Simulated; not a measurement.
# Cr4Se3K, LDA +U: a self-consistent calculation at fixed positions

Program: an electronic-structure code (development build), plane waves with its own PAW datasets. The cell is a known structure type with other elements put in, at an estimated volume. It was generated, and needn't be a real material.

## Input

Lengths are in Å, energies in eV and positions fractional. Keys for the starting density, mixing and convergence are left out.

```yaml
crystal:
  lattice:
    - [3.947478, 0.0, 0.0]
    - [0.0, 3.947478, 0.0]
    - [0.0, 0.0, 9.547498]
  atoms:
    - { symbol: Cr, position: [0.0, 0.5, 0.16146], spin: 3.0 }
    - { symbol: Cr, position: [0.5, 0.0, 0.16146], spin: 3.0 }
    - { symbol: Cr, position: [0.0, 0.5, 0.83854], spin: 3.0 }
    - { symbol: Cr, position: [0.5, 0.0, 0.83854], spin: 3.0 }
    - { symbol: Se, position: [0.5, 0.5, 0.0] }
    - { symbol: Se, position: [0.0, 0.0, 0.30109] }
    - { symbol: Se, position: [0.0, 0.0, 0.69891] }
    - { symbol: K, position: [0.5, 0.5, 0.5] }
kpoints:
  mp_grid: { grid: [5, 5, 2], shift: [0.0, 0.0, 0.5] }
magnetization:
  spin_polarized: true
scf:
  occupations: { method: methfessel_paxton, width: 0.0309 }
hamiltonian:
  pseudopotentials: { kind: paw }
  xc: lda
  hubbard:
    projectors: all-electron-ortho-atomic
    sites: [{ species: Cr, l: d, u_eff: 5.8 }]
    double_counting: amf
basis:
  ecutwfc: 420
```

## Result

- Free energy: -30947.7606 eV per cell, -3868.4701 eV per atom (its zero depends on the PAW datasets)
- Energy extrapolated to zero smearing: -30947.7607 eV per cell
- Valence electrons: 113
- k-points at the start of the run: 25 (the crystal's symmetry wasn't imposed)
- Spin: collinear
- Total spin moment of the cell: about 3.0 μB

Electrons near each atom are the smooth valence density's integral over a sphere (radii in Å: Cr 1.40, Se 1.40, K 1.40). The spheres may overlap, only waves up to 11 Å⁻¹ are summed, and the values aren't ionic charges. The spin moments are the program's own, from other spheres that don't overlap.

| Atom | Electrons | Spin moment, μB |
|---|---|---|
| Cr 1 | 13.56 | 0.58 |
| Cr 2 | 13.58 | 0.65 |
| Cr 3 | 13.57 | 0.61 |
| Cr 4 | 13.58 | 0.64 |
| Se 5 | 15.53 | -0.01 |
| Se 6 | 15.43 | 0.00 |
| Se 7 | 15.43 | -0.04 |
| K 8 | 7.84 | 0.01 |

Long-wave Fourier components of the smooth valence density, as its integral over the cell times exp(-iG·r), in electrons:

| h k l | d, Å | Re | Im |
|---|---|---|---|
| 0 0 1 | 9.547 | 25.5 | 0.02 |
| 0 0 2 | 4.774 | -22.3 | 0.00 |
| 0 1 0 | 3.947 | 6.59 | -0.01 |
| 1 0 0 | 3.947 | 6.55 | 0.00 |
| 0 1 1 | 3.648 | -14.0 | 0.00 |
| 0 1 -1 | 3.648 | -14.0 | -0.01 |
| 1 0 1 | 3.648 | -14.0 | 0.02 |
| 1 0 -1 | 3.648 | -14.0 | -0.02 |
| 0 0 3 | 3.183 | -14.4 | 0.02 |
| 0 1 2 | 3.042 | -33.7 | 0.00 |
| 0 1 -2 | 3.042 | -33.7 | 0.00 |
| 1 0 2 | 3.042 | -33.7 | 0.00 |
| 1 0 -2 | 3.042 | -33.7 | 0.00 |
| 1 1 0 | 2.791 | -0.03 | 0.00 |

This state isn't known to be the ground state.
